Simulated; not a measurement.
# PrRh, PBE: a self-consistent calculation at fixed positions

Program: an electronic-structure code (development build), plane waves with its own PAW datasets. The cell is a known structure type with other elements put in, then strained and with its atoms displaced. It was generated, and needn't be a real material.

## Input

Lengths are in Å, energies in eV and positions fractional. Keys for the starting density, mixing and convergence are left out.

```yaml
crystal:
  lattice:
    - [3.588495, 0.034335, 0.001653]
    - [0.034335, 3.557706, -0.007817]
    - [0.001653, -0.007817, 3.520242]
  atoms:
    - { symbol: Pr, position: [0.004295, 0.968916, 0.042361] }
    - { symbol: Rh, position: [0.538171, 0.508577, 0.511311] }
kpoints:
  mp_grid: { grid: [5, 5, 5], shift: [0.5, 0.5, 0.0] }
magnetization:
  spin_polarized: false
scf:
  occupations: { method: fermi_dirac }
  lower_state_search: "off"
hamiltonian:
  pseudopotentials: { kind: paw }
  xc: pbe
basis:
  ecutwfc: 420
```

## Result

- Free energy: -13338.2755 eV per cell, -6669.1378 eV per atom (its zero depends on the PAW datasets)
- Energy extrapolated to zero smearing: -13338.0870 eV per cell
- Valence electrons: 30
- k-points at the start of the run: 63
- Spin: not polarised

Electrons near each atom are the smooth valence density's integral over a sphere (radii in Å: Pr 1.40, Rh 1.40). The spheres may overlap, only waves up to 11 Å⁻¹ are summed, and the values aren't ionic charges.

| Atom | Electrons |
|---|---|
| Pr 1 | 10.50 |
| Rh 2 | 16.17 |

Long-wave Fourier components of the smooth valence density, as its integral over the cell times exp(-iG·r), in electrons:

| h k l | d, Å | Re | Im |
|---|---|---|---|
| 1 0 0 | 3.588 | -4.92 | 2.75 |
| 0 1 0 | 3.557 | -5.38 | 2.03 |
| 0 0 1 | 3.520 | -5.49 | -0.96 |
| 1 1 0 | 2.551 | 13.0 | -1.94 |
| 1 0 1 | 2.514 | 12.6 | -3.96 |
| 1 0 -1 | 2.511 | 12.9 | -0.54 |
| 0 1 -1 | 2.508 | 12.7 | 1.98 |
| 1 -1 0 | 2.502 | 12.8 | -2.56 |
| 0 1 1 | 2.497 | 13.0 | -1.41 |
| 1 1 -1 | 2.068 | -4.33 | 2.67 |
| 1 1 1 | 2.063 | -3.81 | 2.21 |
| 1 -1 1 | 2.043 | -4.30 | 0.51 |
| 1 -1 -1 | 2.036 | -4.17 | 0.89 |
| 2 0 0 | 1.794 | 6.48 | -2.64 |

This state isn't known to be the ground state.
